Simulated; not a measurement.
# Au2Se7Cu2, PBE: a self-consistent calculation at fixed positions

Program: an electronic-structure code (development build), plane waves with its own PAW datasets. The cell is a crystal's, with a point defect. It was generated, and needn't be a real material.

## Input

Lengths are in Å, energies in eV and positions fractional. Keys for the starting density, mixing and convergence are left out.

```yaml
crystal:
  lattice:
    - [4.368304, -0.06016, 0.086341]
    - [-0.103754, 7.332769, -0.07361]
    - [-0.314249, -0.073365, 8.217743]
  atoms:
    - { symbol: Au, position: [0.537352, 0.995347, 0.999782] }
    - { symbol: Au, position: [0.491358, 0.48678, 0.004854] }
    - { symbol: Se, position: [0.075367, 0.251433, 0.648671] }
    - { symbol: Se, position: [0.938976, 0.744617, 0.358465] }
    - { symbol: Se, position: [0.53678, 0.519415, 0.312448] }
    - { symbol: Se, position: [0.601835, 0.016815, 0.296214] }
    - { symbol: Se, position: [0.398226, 0.490054, 0.69162] }
    - { symbol: Cu, position: [0.9619, 0.263458, 0.341653] }
    - { symbol: Cu, position: [0.020852, 0.751751, 0.657954] }
    - { symbol: Se, position: [0.117678, 0.243947, 0.067025] }
    - { symbol: Se, position: [0.854498, 0.748909, 0.928946] }
kpoints:
  mp_grid: { grid: [4, 3, 3], shift: [0.5, 0.0, 0.0] }
magnetization:
  spin_polarized: false
scf:
  occupations: { method: fermi_dirac }
  lower_state_search: "off"
hamiltonian:
  pseudopotentials: { kind: paw }
  xc: pbe
basis:
  ecutwfc: 420
```

## Result

- Free energy: -77831.6233 eV per cell, -7075.6021 eV per atom (its zero depends on the PAW datasets)
- Energy extrapolated to zero smearing: -77831.5536 eV per cell
- Valence electrons: 188
- k-points at the start of the run: 18
- Spin: not polarised

Electrons near each atom are the smooth valence density's integral over a sphere (radii in Å: Au 1.40, Se 1.40, Cu 1.40). The spheres may overlap, only waves up to 11 Å⁻¹ are summed, and the values aren't ionic charges.

| Atom | Electrons |
|---|---|
| Au 1 | 17.86 |
| Au 2 | 17.92 |
| Se 3 | 14.99 |
| Se 4 | 14.92 |
| Se 5 | 14.97 |
| Se 6 | 14.96 |
| Se 7 | 15.04 |
| Cu 8 | 18.50 |
| Cu 9 | 18.35 |
| Se 10 | 15.01 |
| Se 11 | 15.12 |

Long-wave Fourier components of the smooth valence density, as its integral over the cell times exp(-iG·r), in electrons:

| h k l | d, Å | Re | Im |
|---|---|---|---|
| 0 0 1 | 8.221 | 8.95 | -14.0 |
| 0 1 0 | 7.330 | -16.2 | -1.62 |
| 0 1 -1 | 5.523 | 25.6 | 10.3 |
| 0 1 1 | 5.420 | -9.85 | -13.0 |
| 1 0 0 | 4.367 | 10.9 | 7.86 |
| 0 0 2 | 4.111 | -3.23 | 7.24 |
| 1 0 -1 | 3.887 | -54.2 | -8.89 |
| 1 0 1 | 3.827 | -10.1 | 14.2 |
| 1 -1 0 | 3.800 | 33.4 | 14.8 |
| 1 1 0 | 3.706 | -11.5 | 14.9 |
| 0 2 0 | 3.665 | -17.3 | 0.36 |
| 0 1 -2 | 3.615 | 22.2 | -4.47 |
| 0 1 2 | 3.557 | -5.56 | 5.46 |
| 1 -1 -1 | 3.458 | -3.93 | -10.2 |

This state isn't known to be the ground state.
